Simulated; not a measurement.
# Mg6Au2, PBE: a self-consistent calculation at fixed positions

Program: an electronic-structure code (development build), plane waves with its own PAW datasets. The cell is strained, with displaced atoms. It was generated, and needn't be a real material.

## Input

Lengths are in Å, energies in eV and positions fractional. Keys for the starting density, mixing and convergence are left out.

```yaml
crystal:
  lattice:
    - [4.55335, 0.057298, -0.153986]
    - [-2.227053, 4.061425, 0.219346]
    - [-0.28076, 0.299701, 8.52595]
  atoms:
    - { symbol: Mg, position: [0.342132, 0.68805, 0.578417] }
    - { symbol: Mg, position: [0.674432, 0.35751, 0.079358] }
    - { symbol: Mg, position: [0.335475, 0.674805, 0.914111] }
    - { symbol: Mg, position: [0.679413, 0.334216, 0.421235] }
    - { symbol: Au, position: [0.00646, 0.012677, 0.242577] }
    - { symbol: Au, position: [0.9741, 0.012876, 0.747959] }
    - { symbol: Mg, position: [0.338901, 0.659048, 0.259928] }
    - { symbol: Mg, position: [0.680424, 0.331309, 0.74679] }
kpoints:
  mp_grid: { grid: [5, 5, 2], shift: [0.0, 0.5, 0.0] }
magnetization:
  spin_polarized: false
scf:
  occupations: { method: fermi_dirac }
  lower_state_search: "off"
hamiltonian:
  pseudopotentials: { kind: paw }
  xc: pbe
basis:
  ecutwfc: 420
```

## Result

- Free energy: -37842.3785 eV per cell, -4730.2973 eV per atom (its zero depends on the PAW datasets)
- Energy extrapolated to zero smearing: -37842.3345 eV per cell
- Valence electrons: 98
- k-points at the start of the run: 26
- Spin: not polarised

Electrons near each atom are the smooth valence density's integral over a sphere (radii in Å: Mg 1.40, Au 1.40). The spheres may overlap, only waves up to 11 Å⁻¹ are summed, and the values aren't ionic charges.

| Atom | Electrons |
|---|---|
| Mg 1 | 8.99 |
| Mg 2 | 8.95 |
| Mg 3 | 8.95 |
| Mg 4 | 8.97 |
| Au 5 | 17.87 |
| Au 6 | 17.89 |
| Mg 7 | 9.20 |
| Mg 8 | 9.28 |

Long-wave Fourier components of the smooth valence density, as its integral over the cell times exp(-iG·r), in electrons:

| h k l | d, Å | Re | Im |
|---|---|---|---|
| 0 0 1 | 8.495 | -0.41 | 0.35 |
| 0 0 2 | 4.248 | -28.6 | -0.71 |
| 0 1 0 | 4.081 | 4.98 | -1.22 |
| 1 0 0 | 4.019 | 5.53 | 3.00 |
| 1 -1 0 | 3.924 | 3.71 | 4.21 |
| 0 1 1 | 3.785 | -0.10 | 1.26 |
| 1 -1 -1 | 3.695 | 4.42 | 1.32 |
| 1 0 -1 | 3.669 | 4.25 | 0.23 |
| 1 0 1 | 3.598 | -2.33 | 0.01 |
| 0 1 -1 | 3.581 | -0.77 | -1.50 |
| 1 -1 1 | 3.442 | -0.07 | -3.04 |
| 0 1 2 | 3.054 | -24.4 | 0.80 |
| 1 -1 -2 | 3.026 | -21.8 | -2.14 |
| 1 0 -2 | 2.957 | -24.7 | 0.39 |

This state isn't known to be the ground state.
